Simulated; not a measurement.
# FeRu2, PBEsol: a self-consistent calculation at fixed positions

Program: an electronic-structure code (development build), plane waves with its own PAW datasets. The cell is a known structure type with other elements put in, then strained and with its atoms displaced. It was generated, and needn't be a real material.

## Input

Lengths are in Å, energies in eV and positions fractional. Keys for the starting density, mixing and convergence are left out.

```yaml
crystal:
  lattice:
    - [0.023185, 2.547041, 2.517257]
    - [2.571509, -0.009135, 2.549576]
    - [2.584405, 2.592256, -0.02203]
  atoms:
    - { symbol: Fe, position: [0.987939, 0.966554, 0.047056] }
    - { symbol: Ru, position: [0.252185, 0.244618, 0.235288] }
    - { symbol: Ru, position: [0.803335, 0.728924, 0.744136] }
kpoints:
  mp_grid: { grid: [6, 6, 6], shift: [0.0, 0.5, 0.5] }
magnetization:
  spin_polarized: false
scf:
  occupations: { method: gaussian, width: 0.0527 }
  lower_state_search: "off"
hamiltonian:
  pseudopotentials: { kind: paw }
  xc: pbesol
basis:
  ecutwfc: 420
```

## Result

- Free energy: -16077.2621 eV per cell, -5359.0874 eV per atom (its zero depends on the PAW datasets)
- Energy extrapolated to zero smearing: -16077.2601 eV per cell
- Valence electrons: 48
- k-points at the start of the run: 108
- Spin: not polarised

Electrons near each atom are the smooth valence density's integral over a sphere (radii in Å: Fe 1.40, Ru 1.40). The spheres may overlap, only waves up to 11 Å⁻¹ are summed, and the values aren't ionic charges.

| Atom | Electrons |
|---|---|
| Fe 1 | 18.40 |
| Ru 2 | 16.31 |
| Ru 3 | 16.31 |

Long-wave Fourier components of the smooth valence density, as its integral over the cell times exp(-iG·r), in electrons:

| h k l | d, Å | Re | Im |
|---|---|---|---|
| 0 0 1 | 2.989 | 11.5 | -3.30 |
| 0 1 0 | 2.969 | 10.2 | 2.31 |
| 1 1 1 | 2.954 | 8.73 | -0.04 |
| 1 0 0 | 2.919 | 14.3 | 0.33 |
| 1 0 1 | 2.574 | -5.93 | -0.51 |
| 0 1 1 | 2.566 | -5.89 | -3.33 |
| 1 1 0 | 2.544 | -6.20 | 4.43 |
| 1 1 2 | 1.830 | 16.9 | -1.93 |
| 0 1 -1 | 1.829 | 16.4 | 3.87 |
| 1 2 1 | 1.810 | 16.9 | 2.04 |
| 1 -1 0 | 1.804 | 16.5 | -3.37 |
| 1 0 -1 | 1.803 | 16.2 | 0.48 |
| 2 1 1 | 1.790 | 16.2 | -1.29 |
| 1 0 2 | 1.565 | 3.90 | -3.00 |

This state isn't known to be the ground state.
